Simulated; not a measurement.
# C3N2FH5, r2SCAN: a self-consistent calculation at fixed positions

Program: an electronic-structure code (development build), plane waves with its own PAW datasets. The system is an isolated atom, molecule or cluster in a periodic box.

## Input

Lengths are in Å, energies in eV and positions fractional. Keys for the starting density, mixing and convergence are left out.

```yaml
crystal:
  lattice:
    - [13.21959, 0.0, 0.0]
    - [0.0, 13.476687, 0.0]
    - [0.0, 0.0, 13.714896]
  atoms:
    - { symbol: C, position: [0.547934033, 0.409726417, 0.626842431] }
    - { symbol: C, position: [0.487166855, 0.48085044, 0.572017242] }
    - { symbol: C, position: [0.437947625, 0.520461734, 0.501904304] }
    - { symbol: "N", position: [0.476689419, 0.619998166, 0.450258094] }
    - { symbol: "N", position: [0.541611697, 0.561709561, 0.37452265] }
    - { symbol: F, position: [0.641378888, 0.422492203, 0.632825447] }
    - { symbol: H, position: [0.50343302, 0.351779627, 0.6543303] }
    - { symbol: H, position: [0.358621112, 0.50989088, 0.490084053] }
    - { symbol: H, position: [0.423026863, 0.648220373, 0.422708453] }
    - { symbol: H, position: [0.600037568, 0.547315188, 0.407073547] }
    - { symbol: H, position: [0.567380626, 0.633441541, 0.3456697] }
kpoints:
  mp_grid: { grid: [1, 1, 1], shift: [0.0, 0.0, 0.0] }
magnetization:
  spin_polarized: true
scf:
  occupations: { method: fermi_dirac }
hamiltonian:
  pseudopotentials: { kind: paw }
  xc: r2scan
total_charge: 1
basis:
  ecutwfc: 500
```

## Result

- Free energy: -2400.2360 eV per cell, -218.2033 eV per atom (its zero depends on the PAW datasets)
- Energy extrapolated to zero smearing: -2400.2184 eV per cell
- Valence electrons: 33
- k-points at the start of the run: 1
- Spin: collinear
- Total spin moment of the cell: about -1.0 μB

Electrons near each atom are the smooth valence density's integral over a sphere (radii in Å: C 1.06, N 1.02, F 0.96, H 0.66). The spheres may overlap, only waves up to 11 Å⁻¹ are summed, and the values aren't ionic charges. The spin moments are the program's own, from other spheres that don't overlap.

| Atom | Electrons | Spin moment, μB |
|---|---|---|
| C 1 | 5.05 | 0.05 |
| C 2 | 4.43 | -0.28 |
| C 3 | 4.52 | 0.05 |
| N 4 | 5.26 | -0.07 |
| N 5 | 5.31 | -0.01 |
| F 6 | 6.91 | 0.00 |
| H 7 | 0.91 | -0.01 |
| H 8 | 0.87 | -0.03 |
| H 9 | 1.24 | 0.00 |
| H 10 | 1.19 | 0.00 |
| H 11 | 0.83 | 0.00 |

Long-wave Fourier components of the smooth valence density, as its integral over the cell times exp(-iG·r), in electrons:

| h k l | d, Å | Re | Im |
|---|---|---|---|
| 0 0 1 | 13.715 | -25.9 | 3.48 |
| 0 1 0 | 13.477 | -28.2 | 1.01 |
| 1 0 0 | 13.220 | -28.5 | 5.03 |
| 0 1 1 | 9.613 | 29.8 | -5.03 |
| 0 1 -1 | 9.613 | 14.6 | 1.33 |
| 1 0 1 | 9.518 | 19.0 | -4.20 |
| 1 0 -1 | 9.518 | 26.0 | -0.69 |
| 1 1 0 | 9.437 | 27.3 | -6.22 |
| 1 -1 0 | 9.437 | 21.1 | -2.38 |
| 1 1 1 | 7.774 | -25.0 | 8.63 |
| 1 1 -1 | 7.774 | -18.0 | 0.29 |
| 1 -1 1 | 7.774 | -7.61 | -1.17 |
| 1 -1 -1 | 7.774 | -26.3 | 0.52 |
| 0 0 2 | 6.857 | 9.70 | -4.03 |

This state isn't known to be the ground state.
